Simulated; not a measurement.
# O4I2Bi2Ba2, RPBE: a self-consistent calculation at fixed positions

Program: an electronic-structure code (development build), plane waves with its own PAW datasets. The cell is a known structure type with other elements put in, at an estimated volume, with no exact symmetry. It was generated, and needn't be a real material.

## Input

Lengths are in Å, energies in eV and positions fractional. Keys for the starting density, mixing and convergence are left out.

```yaml
crystal:
  lattice:
    - [6.04533938, 0.0278844, -0.04634778]
    - [2.99035081, -6.87555065, -0.01722073]
    - [0.0446009, 0.0049427, -5.79958552]
  atoms:
    - { symbol: O, position: [0.257896, 0.999854, 0.003757] }
    - { symbol: O, position: [0.752092, 0.00498, 0.500232] }
    - { symbol: O, position: [0.741401, 0.004476, 0.996535] }
    - { symbol: O, position: [0.250064, 0.999006, 0.498521] }
    - { symbol: I, position: [0.754762, 0.503916, 0.751531] }
    - { symbol: I, position: [0.257518, 0.490261, 0.257076] }
    - { symbol: Bi, position: [0.081781, 0.859952, 0.7548] }
    - { symbol: Bi, position: [0.936796, 0.135414, 0.24048] }
    - { symbol: Ba, position: [0.380585, 0.208372, 0.742068] }
    - { symbol: Ba, position: [0.598209, 0.797663, 0.253834] }
kpoints:
  mp_grid: { grid: [3, 3, 3], shift: [0.0, 0.5, 0.5] }
magnetization:
  spin_polarized: false
scf:
  occupations: { method: fermi_dirac }
  lower_state_search: "off"
hamiltonian:
  pseudopotentials: { kind: paw }
  xc: rpbe
basis:
  ecutwfc: 420
```

## Result

- Free energy: -54070.5568 eV per cell, -5407.0557 eV per atom (its zero depends on the PAW datasets)
- Energy extrapolated to zero smearing: -54070.5568 eV per cell
- Valence electrons: 108
- k-points at the start of the run: 14
- Spin: not polarised

Electrons near each atom are the smooth valence density's integral over a sphere (radii in Å: O 0.95, I 1.40, Bi 1.40, Ba 1.40). The spheres may overlap, only waves up to 11 Å⁻¹ are summed, and the values aren't ionic charges.

| Atom | Electrons |
|---|---|
| O 1 | 5.66 |
| O 2 | 5.62 |
| O 3 | 5.61 |
| O 4 | 5.66 |
| I 5 | 15.17 |
| I 6 | 15.17 |
| Bi 7 | 12.65 |
| Bi 8 | 12.68 |
| Ba 9 | 7.48 |
| Ba 10 | 7.48 |

Long-wave Fourier components of the smooth valence density, as the integral over the cell of the density times exp(-iG·r), in electrons:

| h k l | d, Å | Re | Im |
|---|---|---|---|
| 0 1 0 | 6.889 | 13.7 | -0.71 |
| 0 0 1 | 5.799 | 0.03 | -0.04 |
| 1 0 0 | 5.554 | 9.73 | -1.89 |
| 1 1 0 | 5.517 | 9.16 | -1.43 |
| 0 1 -1 | 4.440 | 7.02 | 0.47 |
| 0 1 1 | 4.433 | -5.13 | -0.58 |
| 1 0 1 | 4.041 | -9.29 | 1.78 |
| 1 1 1 | 4.024 | 11.2 | -1.32 |
| 1 0 -1 | 3.982 | 10.3 | -0.04 |
| 1 1 -1 | 3.970 | -10.2 | -0.45 |
| 1 -1 0 | 3.673 | 8.68 | -0.05 |
| 1 2 0 | 3.641 | 10.4 | -0.07 |
| 0 2 0 | 3.445 | 31.8 | 0.51 |
| 1 -1 1 | 3.118 | 42.8 | -2.04 |

This state isn't known to be the ground state.
